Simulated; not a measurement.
# Hf4InGe4Ni2, PBE: a self-consistent calculation at fixed positions

Program: an electronic-structure code (development build), plane waves with its own PAW datasets. The cell is a known structure type with other elements put in, then strained and with its atoms displaced. It was generated, and needn't be a real material.

## Input

Lengths are in Å, energies in eV and positions fractional. Keys for the starting density, mixing and convergence are left out.

```yaml
crystal:
  lattice:
    - [-0.016984, 4.100354, 0.012303]
    - [7.621667, -2.081204, 0.04702]
    - [2.158247, -0.028391, -6.497902]
  atoms:
    - { symbol: Hf, position: [0.424016, 0.80714, 0.39639] }
    - { symbol: Hf, position: [0.594012, 0.169508, 0.618868] }
    - { symbol: Hf, position: [0.33984, 0.694575, 0.94441] }
    - { symbol: Hf, position: [0.662951, 0.31706, 0.055883] }
    - { symbol: In, position: [0.993331, 0.011635, 0.982235] }
    - { symbol: Ge, position: [0.204177, 0.397087, 0.749537] }
    - { symbol: Ge, position: [0.816703, 0.603604, 0.259617] }
    - { symbol: Ge, position: [0.067549, 0.128296, 0.341893] }
    - { symbol: Ge, position: [0.930385, 0.871012, 0.668933] }
    - { symbol: Ni, position: [0.223024, 0.431094, 0.372127] }
    - { symbol: Ni, position: [0.784278, 0.572208, 0.619165] }
kpoints:
  mp_grid: { grid: [5, 3, 3], shift: [0.5, 0.0, 0.0] }
magnetization:
  spin_polarized: false
scf:
  occupations: { method: fermi_dirac }
  lower_state_search: "off"
hamiltonian:
  pseudopotentials: { kind: paw }
  xc: pbe
basis:
  ecutwfc: 420
```

## Result

- Free energy: -97347.7240 eV per cell, -8849.7931 eV per atom (its zero depends on the PAW datasets)
- Energy extrapolated to zero smearing: -97347.6067 eV per cell
- Valence electrons: 209
- k-points at the start of the run: 23
- Spin: not polarised

Electrons near each atom are the smooth valence density's integral over a sphere (radii in Å: Hf 1.40, In 1.40, Ge 1.40, Ni 1.38). The spheres may overlap, only waves up to 11 Å⁻¹ are summed, and the values aren't ionic charges.

| Atom | Electrons |
|---|---|
| Hf 1 | 23.80 |
| Hf 2 | 23.83 |
| Hf 3 | 23.85 |
| Hf 4 | 23.82 |
| In 5 | 11.56 |
| Ge 6 | 13.16 |
| Ge 7 | 13.20 |
| Ge 8 | 13.17 |
| Ge 9 | 13.26 |
| Ni 10 | 17.80 |
| Ni 11 | 17.84 |

Long-wave Fourier components of the smooth valence density, as its integral over the cell times exp(-iG·r), in electrons:

| h k l | d, Å | Re | Im |
|---|---|---|---|
| 0 1 0 | 7.242 | -20.0 | 1.69 |
| 0 0 1 | 6.513 | -18.5 | 2.76 |
| 0 1 1 | 5.816 | -4.92 | 2.40 |
| 0 1 -1 | 4.236 | -7.21 | -7.53 |
| 1 -1 0 | 3.951 | -12.9 | 4.30 |
| 1 0 0 | 3.939 | -13.1 | 2.04 |
| 0 2 1 | 3.684 | -5.79 | 6.01 |
| 0 2 0 | 3.621 | -20.5 | -3.37 |
| 1 -1 -1 | 3.522 | -13.7 | -1.41 |
| 1 0 1 | 3.494 | -8.82 | -1.44 |
| 0 1 2 | 3.386 | -21.3 | 2.36 |
| 1 0 -1 | 3.260 | 9.48 | -0.82 |
| 0 0 2 | 3.256 | 13.0 | 3.00 |
| 1 -1 1 | 3.251 | 4.68 | -3.35 |

This state isn't known to be the ground state.
